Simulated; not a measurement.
# Er4Se8Lu2Cu2, PBE: a self-consistent calculation at fixed positions

Program: an electronic-structure code (development build), plane waves with its own PAW datasets. The cell is a known structure type with other elements put in, then strained and with its atoms displaced. It was generated, and needn't be a real material.

## Input

Lengths are in Å, energies in eV and positions fractional. Keys for the starting density, mixing and convergence are left out.

```yaml
crystal:
  lattice:
    - [3.901934, -0.02823, 0.036187]
    - [1.999172, -6.968459, -0.053025]
    - [-0.125409, -0.144338, -14.103349]
  atoms:
    - { symbol: Er, position: [0.372428, 0.282066, 0.92994] }
    - { symbol: Er, position: [0.680674, 0.713328, 0.432368] }
    - { symbol: Er, position: [0.616905, 0.74609, 0.070347] }
    - { symbol: Er, position: [0.370684, 0.277171, 0.564347] }
    - { symbol: Se, position: [0.011025, 0.982797, 0.00507] }
    - { symbol: Se, position: [0.996075, 0.003621, 0.509446] }
    - { symbol: Lu, position: [0.101142, 0.778224, 0.74308] }
    - { symbol: Lu, position: [0.876419, 0.210284, 0.251218] }
    - { symbol: Se, position: [0.415808, 0.150237, 0.739101] }
    - { symbol: Se, position: [0.553378, 0.879518, 0.257729] }
    - { symbol: Se, position: [0.236024, 0.480573, 0.386585] }
    - { symbol: Se, position: [0.730776, 0.537425, 0.902105] }
    - { symbol: Se, position: [0.743817, 0.535593, 0.608862] }
    - { symbol: Se, position: [0.232165, 0.479376, 0.110953] }
    - { symbol: Cu, position: [0.80019, 0.334266, 0.753078] }
    - { symbol: Cu, position: [0.130456, 0.690501, 0.248541] }
kpoints:
  mp_grid: { grid: [5, 3, 2], shift: [0.0, 0.5, 0.5] }
magnetization:
  spin_polarized: false
scf:
  occupations: { method: fermi_dirac }
  lower_state_search: "off"
hamiltonian:
  pseudopotentials: { kind: paw }
  xc: pbe
basis:
  ecutwfc: 420
```

## Result

- Free energy: -134831.5516 eV per cell, -8426.9720 eV per atom (its zero depends on the PAW datasets)
- Energy extrapolated to zero smearing: -134830.4578 eV per cell
- Valence electrons: 304
- k-points at the start of the run: 15
- Spin: not polarised

Electrons near each atom are the smooth valence density's integral over a sphere (radii in Å: Er 1.40, Se 1.40, Lu 1.40, Cu 1.40). The spheres may overlap, only waves up to 11 Å⁻¹ are summed, and the values aren't ionic charges.

| Atom | Electrons |
|---|---|
| Er 1 | 20.12 |
| Er 2 | 20.23 |
| Er 3 | 20.20 |
| Er 4 | 20.18 |
| Se 5 | 15.14 |
| Se 6 | 15.07 |
| Lu 7 | 22.54 |
| Lu 8 | 22.55 |
| Se 9 | 15.28 |
| Se 10 | 15.28 |
| Se 11 | 15.30 |
| Se 12 | 15.20 |
| Se 13 | 15.23 |
| Se 14 | 15.16 |
| Cu 15 | 18.75 |
| Cu 16 | 18.79 |

Long-wave Fourier components of the smooth valence density, as its integral over the cell times exp(-iG·r), in electrons:

| h k l | d, Å | Re | Im |
|---|---|---|---|
| 0 0 1 | 14.099 | -2.19 | -1.41 |
| 0 0 2 | 7.050 | -16.0 | -4.55 |
| 0 1 0 | 6.953 | -27.6 | 4.19 |
| 0 1 1 | 6.287 | 36.5 | -2.88 |
| 0 1 -1 | 6.185 | -34.7 | 7.20 |
| 0 1 2 | 5.002 | -1.67 | -4.02 |
| 0 1 -2 | 4.900 | -5.65 | 8.08 |
| 0 0 3 | 4.700 | 6.97 | 2.91 |
| 0 1 3 | 3.932 | 48.7 | 8.18 |
| 0 1 -3 | 3.857 | -43.3 | 1.47 |
| 1 1 0 | 3.770 | -2.62 | 9.92 |
| 1 0 0 | 3.742 | 5.46 | 5.04 |
| 1 1 -1 | 3.654 | 0.75 | -7.56 |
| 1 0 -1 | 3.638 | -2.38 | 3.52 |

This state isn't known to be the ground state.
